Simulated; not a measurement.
# Ni2O8S, r2SCAN: a self-consistent calculation at fixed positions

Program: an electronic-structure code (development build), plane waves with its own PAW datasets. The cell is a crystal's, with a point defect. It was generated, and needn't be a real material.

## Input

Lengths are in Å, energies in eV and positions fractional. Keys for the starting density, mixing and convergence are left out.

```yaml
crystal:
  lattice:
    - [2.526427, 3.80629, 0.002564]
    - [2.492514, -3.783997, -0.000428]
    - [-0.002626, -0.002418, -6.167318]
  atoms:
    - { symbol: Ni, position: [0.009067, 0.997925, 0.00474] }
    - { symbol: Ni, position: [0.992519, 0.003665, 0.502945] }
    - { symbol: O, position: [0.238944, 0.73794, 0.987659] }
    - { symbol: O, position: [0.743661, 0.234464, 0.480913] }
    - { symbol: O, position: [0.748199, 0.256063, 0.026102] }
    - { symbol: O, position: [0.251969, 0.740628, 0.522668] }
    - { symbol: S, position: [0.345588, 0.645457, 0.748619] }
    - { symbol: O, position: [0.720599, 0.786695, 0.751665] }
    - { symbol: O, position: [0.286006, 0.225249, 0.248446] }
    - { symbol: O, position: [0.780821, 0.724387, 0.250534] }
    - { symbol: O, position: [0.222342, 0.288623, 0.752536] }
kpoints:
  mp_grid: { grid: [4, 4, 3], shift: [0.5, 0.0, 0.5] }
magnetization:
  spin_polarized: false
scf:
  occupations: { method: fermi_dirac }
  lower_state_search: "off"
hamiltonian:
  pseudopotentials: { kind: paw }
  xc: r2scan
total_charge: 2
basis:
  ecutwfc: 500
```

## Result

- Free energy: -17136.3952 eV per cell, -1557.8541 eV per atom (its zero depends on the PAW datasets)
- Energy extrapolated to zero smearing: -17136.1973 eV per cell
- Valence electrons: 88
- k-points at the start of the run: 24
- Spin: not polarised

Electrons near each atom are the smooth valence density's integral over a sphere (radii in Å: Ni 1.38, O 0.95, S 1.32). The spheres may overlap, only waves up to 11 Å⁻¹ are summed, and the values aren't ionic charges.

| Atom | Electrons |
|---|---|
| Ni 1 | 17.91 |
| Ni 2 | 17.91 |
| O 3 | 5.59 |
| O 4 | 5.18 |
| O 5 | 5.11 |
| O 6 | 5.68 |
| S 7 | 8.30 |
| O 8 | 5.79 |
| O 9 | 5.20 |
| O 10 | 5.21 |
| O 11 | 5.91 |

Long-wave Fourier components of the smooth valence density, as its integral over the cell times exp(-iG·r), in electrons:

| h k l | d, Å | Re | Im |
|---|---|---|---|
| 0 0 1 | 6.167 | 0.13 | 3.96 |
| 1 0 0 | 4.204 | 27.9 | -3.01 |
| 0 1 0 | 4.169 | 27.4 | 2.63 |
| 1 -1 0 | 3.795 | 26.6 | 3.90 |
| 1 0 -1 | 3.475 | -4.02 | -0.01 |
| 1 0 1 | 3.472 | 5.02 | -3.15 |
| 0 1 -1 | 3.454 | 3.71 | 2.40 |
| 0 1 1 | 3.454 | -5.07 | -1.53 |
| 1 -1 -1 | 3.233 | 9.38 | -2.08 |
| 1 -1 1 | 3.231 | -9.05 | -3.28 |
| 0 0 2 | 3.084 | 23.8 | -2.11 |
| 1 1 0 | 2.509 | 25.5 | 1.82 |
| 1 0 -2 | 2.488 | 25.5 | 1.80 |
| 1 0 2 | 2.485 | 24.9 | -0.36 |

This state isn't known to be the ground state.
